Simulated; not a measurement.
# AgGd, a composed functional: a self-consistent calculation at fixed positions

Program: an electronic-structure code (development build), plane waves with its own PAW datasets. The cell is a known structure type with other elements put in, at an estimated volume. It was generated, and needn't be a real material.

## Input

Lengths are in Å, energies in eV and positions fractional. Keys for the starting density, mixing and convergence are left out.

```yaml
crystal:
  lattice:
    - [3.670489, 0.0, 0.0]
    - [0.0, 3.670489, 0.0]
    - [0.0, 0.0, 3.670489]
  atoms:
    - { symbol: Ag, position: [0.0, 0.0, 0.0] }
    - { symbol: Gd, position: [0.5, 0.5, 0.5], spin: 7.0 }
kpoints:
  mp_grid: { grid: [3, 3, 3], shift: [0, 0, 0] }
magnetization:
  spin_polarized: true
scf:
  occupations: { method: fermi_dirac }
hamiltonian:
  pseudopotentials: { kind: paw }
  xc:
    exchange: hjs_pbesol
    correlation: pbesol
    exx: { coeff: 0.25, omega: 0.282 }
basis:
  ecutwfc: 420
```

## Result

The hybrid ran on the mesh above. Its free energy and density were then corrected to a 5×5×5 mesh, by adding the change that a PBEsol run showed between the two meshes.

- Free energy: -16802.5759 eV per cell, -8401.2880 eV per atom (its zero depends on the PAW datasets)
- Valence electrons: 37
- k-points at the start of the run: 4
- Spin: collinear
- Total spin moment of the cell: about 8.2 μB

Electrons near each atom are the smooth valence density's integral over a sphere (radii in Å: Ag 1.40, Gd 1.40). The spheres may overlap, only waves up to 11 Å⁻¹ are summed, and the values aren't ionic charges. The spin moments are the program's own, from other spheres that don't overlap.

| Atom | Electrons | Spin moment, μB |
|---|---|---|
| Ag 1 | 18.14 | 0.26 |
| Gd 2 | 15.62 | 7.63 |

Long-wave Fourier components of the smooth valence density, as its integral over the cell times exp(-iG·r), in electrons:

| h k l | d, Å | Re | Im |
|---|---|---|---|
| 0 0 1 | 3.671 | 2.33 | 0.00 |
| 0 1 0 | 3.671 | 2.33 | 0.00 |
| 1 0 0 | 3.671 | 2.33 | 0.00 |
| 0 1 1 | 2.595 | 20.2 | 0.00 |
| 0 1 -1 | 2.595 | 20.2 | 0.00 |
| 1 0 1 | 2.595 | 20.2 | 0.00 |
| 1 0 -1 | 2.595 | 20.2 | 0.00 |
| 1 1 0 | 2.595 | 20.2 | 0.00 |
| 1 -1 0 | 2.595 | 20.2 | 0.00 |
| 1 1 1 | 2.119 | 1.80 | 0.00 |
| 1 1 -1 | 2.119 | 1.80 | 0.00 |
| 1 -1 1 | 2.119 | 1.80 | 0.00 |
| 1 -1 -1 | 2.119 | 1.80 | 0.00 |
| 0 0 2 | 1.835 | 13.0 | 0.00 |

This state isn't known to be the ground state.
